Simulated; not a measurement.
# Co2As2, r2SCAN +U: a self-consistent calculation at fixed positions

Program: an electronic-structure code (development build), plane waves with its own PAW datasets. The cell is a known structure type with other elements put in, at an estimated volume. It was generated, and needn't be a real material.

## Input

Lengths are in Å, energies in eV and positions fractional. Keys for the starting density, mixing and convergence are left out.

```yaml
crystal:
  lattice:
    - [5.12409645, 2.56204822, 2.56204822]
    - [2.56204822, 5.12409645, 2.56204822]
    - [2.56204822, 2.56204822, 5.12409645]
  atoms:
    - { symbol: Co, position: [0.0, 0.0, 0.0], spin: 4.0 }
    - { symbol: Co, position: [0.5, 0.5, 0.5], spin: 4.0 }
    - { symbol: As, position: [0.25, 0.25, 0.25] }
    - { symbol: As, position: [0.75, 0.75, 0.75] }
kpoints:
  mp_grid: { grid: [6, 6, 6], shift: [0.5, 0.5, 0.5] }
magnetization:
  spin_polarized: true
scf:
  occupations: { method: fermi_dirac, width: 0.0671 }
hamiltonian:
  pseudopotentials: { kind: paw }
  xc: r2scan
  hubbard:
    projectors: all-electron-ortho-atomic
    sites: [{ species: Co, l: d, u_eff: 2.86 }]
basis:
  ecutwfc: 500
```

## Result

- Free energy: -19988.9179 eV per cell, -4997.2295 eV per atom (its zero depends on the PAW datasets)
- Energy extrapolated to zero smearing: -19988.9083 eV per cell
- Valence electrons: 64
- k-points at the start of the run: 108 (the crystal's symmetry wasn't imposed)
- Spin: collinear
- Total spin moment of the cell: about 4.2 μB

Electrons near each atom are the smooth valence density's integral over a sphere (radii in Å: Co 1.39, As 1.40). The spheres may overlap, only waves up to 11 Å⁻¹ are summed, and the values aren't ionic charges. The spin moments are the program's own, from other spheres that don't overlap.

| Atom | Electrons | Spin moment, μB |
|---|---|---|
| Co 1 | 16.33 | 2.30 |
| Co 2 | 16.31 | 2.33 |
| As 3 | 14.24 | -0.17 |
| As 4 | 14.24 | -0.17 |

Long-wave Fourier components of the smooth valence density, as the integral over the cell of the density times exp(-iG·r), in electrons:

| h k l | d, Å | Re | Im |
|---|---|---|---|
| 0 0 1 | 3.090 | 0.05 | 0.00 |
| 0 1 0 | 3.090 | 0.03 | 0.00 |
| 1 0 0 | 3.090 | 0.03 | 0.00 |
| 0 1 1 | 2.958 | 4.84 | 0.00 |
| 1 0 1 | 2.958 | 4.84 | 0.00 |
| 1 1 0 | 2.958 | 4.88 | 0.00 |
| 2 2 2 | 2.958 | 4.88 | 0.00 |
| 1 1 2 | 2.562 | 40.7 | 0.00 |
| 1 2 1 | 2.562 | 40.7 | 0.00 |
| 2 1 1 | 2.562 | 40.7 | 0.00 |
| 1 2 2 | 2.351 | -0.06 | 0.00 |
| 2 1 2 | 2.351 | -0.06 | 0.00 |
| 2 2 3 | 1.972 | -0.08 | 0.00 |
| 3 3 3 | 1.972 | -0.06 | 0.00 |

This state isn't known to be the ground state.
